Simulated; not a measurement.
# Zr10Cl10, r2SCAN: a self-consistent calculation at fixed positions

Program: an electronic-structure code (development build), plane waves with its own PAW datasets. The cell is a slab in vacuum. It was generated, and needn't be a real material.

## Input

Lengths are in Å, energies in eV and positions fractional. Keys for the starting density, mixing and convergence are left out.

```yaml
crystal:
  lattice:
    - [3.456273, 0.0, 0.0]
    - [1.694528, 9.247422, 0.0]
    - [0.0, 0.0, 30.69557106]
  atoms:
    - { symbol: Zr, position: [0.700944, 0.616686, 0.27691291] }
    - { symbol: Zr, position: [0.198036, 0.579612, 0.37230462] }
    - { symbol: Zr, position: [0.738321, 0.540536, 0.47263107] }
    - { symbol: Zr, position: [0.254919, 0.504357, 0.56843196] }
    - { symbol: Zr, position: [0.760007, 0.461821, 0.66698061] }
    - { symbol: Zr, position: [0.832814, 0.344033, 0.33240693] }
    - { symbol: Zr, position: [0.353825, 0.301282, 0.43013808] }
    - { symbol: Zr, position: [0.859224, 0.261515, 0.52847031] }
    - { symbol: Zr, position: [0.373812, 0.227268, 0.62471018] }
    - { symbol: Zr, position: [0.896854, 0.187279, 0.72308709] }
    - { symbol: Cl, position: [0.41314, 0.163372, 0.29434838] }
    - { symbol: Cl, position: [0.94087, 0.12179, 0.39032539] }
    - { symbol: Cl, position: [0.459853, 0.074584, 0.48920173] }
    - { symbol: Cl, position: [0.957875, 0.043484, 0.58626435] }
    - { symbol: Cl, position: [0.48727, 0.004456, 0.68031284] }
    - { symbol: Cl, position: [0.086688, 0.801271, 0.31511078] }
    - { symbol: Cl, position: [0.611198, 0.766422, 0.41236703] }
    - { symbol: Cl, position: [0.130598, 0.726495, 0.51020508] }
    - { symbol: Cl, position: [0.648407, 0.688407, 0.6062294] }
    - { symbol: Cl, position: [0.168641, 0.643459, 0.70433469] }
kpoints:
  mp_grid: { grid: [5, 2, 1], shift: [0.5, 0.0, 0.0] }
magnetization:
  spin_polarized: false
scf:
  occupations: { method: fermi_dirac }
  lower_state_search: "off"
hamiltonian:
  pseudopotentials: { kind: paw }
  xc: r2scan
efield:
  axis: 3
  dipole_correction: true
  amplitude: -0.256
basis:
  ecutwfc: 500
```

## Result

- Free energy: -52809.4719 eV per cell, -2640.4736 eV per atom (its zero depends on the PAW datasets)
- Energy extrapolated to zero smearing: -52809.2797 eV per cell
- Valence electrons: 190
- k-points at the start of the run: 6
- Spin: not polarised

Electrons near each atom are the smooth valence density's integral over a sphere (radii in Å: Zr 1.40, Cl 1.28). The spheres may overlap, only waves up to 11 Å⁻¹ are summed, and the values aren't ionic charges.

| Atom | Electrons |
|---|---|
| Zr 1 | 9.84 |
| Zr 2 | 9.89 |
| Zr 3 | 9.87 |
| Zr 4 | 9.89 |
| Zr 5 | 9.85 |
| Zr 6 | 9.87 |
| Zr 7 | 9.87 |
| Zr 8 | 9.88 |
| Zr 9 | 9.91 |
| Zr 10 | 9.80 |
| Cl 11 | 6.23 |
| Cl 12 | 6.26 |
| Cl 13 | 6.25 |
| Cl 14 | 6.27 |
| Cl 15 | 6.24 |
| Cl 16 | 6.25 |
| Cl 17 | 6.24 |
| Cl 18 | 6.26 |
| Cl 19 | 6.25 |
| Cl 20 | 6.23 |

Long-wave Fourier components of the smooth valence density, as its integral over the cell times exp(-iG·r), in electrons:

| h k l | d, Å | Re | Im |
|---|---|---|---|
| 0 0 1 | 30.696 | -124 | -0.40 |
| 0 0 2 | 15.348 | 4.91 | -0.22 |
| 0 0 3 | 10.232 | 40.5 | 1.43 |
| 0 1 0 | 9.247 | -32.7 | -23.2 |
| 0 1 1 | 8.854 | 36.1 | 25.7 |
| 0 1 -1 | 8.854 | 9.79 | 6.95 |
| 0 1 2 | 7.921 | -11.6 | -8.54 |
| 0 1 -2 | 7.921 | 3.25 | 2.27 |
| 0 0 4 | 7.674 | -5.12 | -1.73 |
| 0 1 3 | 6.861 | -10.6 | -7.51 |
| 0 1 -3 | 6.861 | -1.23 | -0.86 |
| 0 0 5 | 6.139 | -23.9 | 0.80 |
| 0 1 4 | 5.905 | 6.81 | 6.07 |
| 0 1 -4 | 5.905 | -0.22 | 0.02 |

This state isn't known to be the ground state.
